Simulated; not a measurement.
# W2Ca4, PBE: a self-consistent calculation at fixed positions

Program: an electronic-structure code (development build), plane waves with its own PAW datasets. The cell is a known structure type with other elements put in, at an estimated volume. It was generated, and needn't be a real material.

## Input

Lengths are in Å, energies in eV and positions fractional. Keys for the starting density, mixing and convergence are left out.

```yaml
crystal:
  lattice:
    - [0.0, 4.404935, 0.0]
    - [4.404935, 0.0, 0.0]
    - [2.202467, 2.202467, -7.696895]
  atoms:
    - { symbol: W, position: [0.1322, 0.1322, 0.7356] }
    - { symbol: Ca, position: [0.658, 0.658, 0.684] }
    - { symbol: Ca, position: [0.3238, 0.3238, 0.3524] }
    - { symbol: Ca, position: [0.5, 0.0, 0.0] }
    - { symbol: Ca, position: [0.0, 0.5, 0.0] }
    - { symbol: W, position: [0.8549, 0.8549, 0.2902] }
kpoints:
  mp_grid: { grid: [4, 4, 3], shift: [0.5, 0.5, 0.0] }
magnetization:
  spin_polarized: false
scf:
  occupations: { method: fermi_dirac }
  lower_state_search: "off"
hamiltonian:
  pseudopotentials: { kind: paw }
  xc: pbe
basis:
  ecutwfc: 420
```

## Result

- Free energy: -28027.7567 eV per cell, -4671.2928 eV per atom (its zero depends on the PAW datasets)
- Energy extrapolated to zero smearing: -28027.5654 eV per cell
- Valence electrons: 68
- k-points at the start of the run: 16
- Spin: not polarised

Electrons near each atom are the smooth valence density's integral over a sphere (radii in Å: W 1.40, Ca 1.40). The spheres may overlap, only waves up to 11 Å⁻¹ are summed, and the values aren't ionic charges.

| Atom | Electrons |
|---|---|
| W 1 | 12.27 |
| Ca 2 | 8.62 |
| Ca 3 | 8.59 |
| Ca 4 | 8.75 |
| Ca 5 | 8.75 |
| W 6 | 12.16 |

Long-wave Fourier components of the smooth valence density, as its integral over the cell times exp(-iG·r), in electrons:

| h k l | d, Å | Re | Im |
|---|---|---|---|
| 0 0 1 | 7.697 | 4.64 | 1.40 |
| 0 1 0 | 4.235 | 5.76 | 0.10 |
| 0 1 1 | 4.235 | 5.76 | -0.10 |
| 1 0 0 | 4.235 | 5.76 | 0.10 |
| 1 0 1 | 4.235 | 5.76 | -0.10 |
| 0 0 2 | 3.848 | -10.3 | 4.36 |
| 0 1 2 | 3.342 | -1.83 | -0.36 |
| 1 0 2 | 3.342 | -1.83 | -0.36 |
| 0 1 -1 | 3.342 | -1.83 | 0.36 |
| 1 0 -1 | 3.342 | -1.83 | 0.36 |
| 1 1 1 | 3.115 | 15.1 | 0.00 |
| 1 -1 0 | 3.115 | 15.1 | 0.00 |
| 1 1 0 | 2.887 | -18.6 | -0.84 |
| 1 1 2 | 2.887 | -18.6 | 0.84 |

This state isn't known to be the ground state.
